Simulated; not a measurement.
# Ru2O6Sr2, r2SCAN: a self-consistent calculation at fixed positions

Program: an electronic-structure code (development build), plane waves with its own PAW datasets. The cell is a known structure type with other elements put in, at an estimated volume. It was generated, and needn't be a real material.

## Input

Lengths are in Å, energies in eV and positions fractional. Keys for the starting density, mixing and convergence are left out.

```yaml
crystal:
  lattice:
    - [0.0, 4.0747028, 4.0747028]
    - [4.0747028, 0.0, 4.0747028]
    - [4.0747028, 4.0747028, 0.0]
  atoms:
    - { symbol: Ru, position: [0.0, 0.0, 0.0], spin: 2.0 }
    - { symbol: Ru, position: [0.5, 0.5, 0.5], spin: 2.0 }
    - { symbol: O, position: [0.75, 0.25, 0.25] }
    - { symbol: O, position: [0.25, 0.75, 0.75] }
    - { symbol: O, position: [0.25, 0.75, 0.25] }
    - { symbol: O, position: [0.75, 0.25, 0.75] }
    - { symbol: O, position: [0.25, 0.25, 0.75] }
    - { symbol: O, position: [0.75, 0.75, 0.25] }
    - { symbol: Sr, position: [0.25, 0.25, 0.25] }
    - { symbol: Sr, position: [0.75, 0.75, 0.75] }
kpoints:
  mp_grid: { grid: [4, 4, 4], shift: [0.0, 0.0, 0.0] }
magnetization:
  spin_polarized: true
scf:
  occupations: { method: fermi_dirac, width: 0.0419 }
hamiltonian:
  pseudopotentials: { kind: paw }
  xc: r2scan
basis:
  ecutwfc: 500
```

## Result

- Free energy: -22307.1915 eV per cell, -2230.7192 eV per atom (its zero depends on the PAW datasets)
- Energy extrapolated to zero smearing: -22307.1859 eV per cell
- Valence electrons: 88
- k-points at the start of the run: 8
- Spin: collinear
- Total spin moment of the cell: about 4.4 μB

Electrons near each atom are the smooth valence density's integral over a sphere (radii in Å: Ru 1.40, O 0.95, Sr 1.40). The spheres may overlap, only waves up to 11 Å⁻¹ are summed, and the values aren't ionic charges. The spin moments are the program's own, from other spheres that don't overlap.

| Atom | Electrons | Spin moment, μB |
|---|---|---|
| Ru 1 | 15.30 | 1.28 |
| Ru 2 | 15.30 | 1.28 |
| O 3 | 5.68 | 0.18 |
| O 4 | 5.68 | 0.18 |
| O 5 | 5.68 | 0.18 |
| O 6 | 5.68 | 0.18 |
| O 7 | 5.68 | 0.18 |
| O 8 | 5.68 | 0.18 |
| Sr 9 | 7.95 | 0.00 |
| Sr 10 | 7.95 | 0.00 |

Long-wave Fourier components of the smooth valence density, as its integral over the cell times exp(-iG·r), in electrons:

| h k l | d, Å | Re | Im |
|---|---|---|---|
| 0 1 1 | 4.075 | 21.4 | 0.00 |
| 1 0 1 | 4.075 | 21.4 | 0.00 |
| 1 1 0 | 4.075 | 21.4 | 0.00 |
| 1 2 1 | 2.881 | 18.2 | 0.00 |
| 2 1 1 | 2.881 | 18.2 | 0.00 |
| 0 1 -1 | 2.881 | 18.2 | 0.00 |
| 1 0 -1 | 2.881 | 18.2 | 0.00 |
| 1 1 2 | 2.881 | 18.2 | 0.00 |
| 1 -1 0 | 2.881 | 18.2 | 0.00 |
| 0 0 2 | 2.353 | -13.9 | 0.00 |
| 0 2 0 | 2.353 | -13.9 | 0.00 |
| 2 0 0 | 2.353 | -13.9 | 0.00 |
| 2 2 2 | 2.353 | -13.9 | 0.00 |
| 0 2 2 | 2.037 | 35.1 | 0.00 |

This state isn't known to be the ground state.
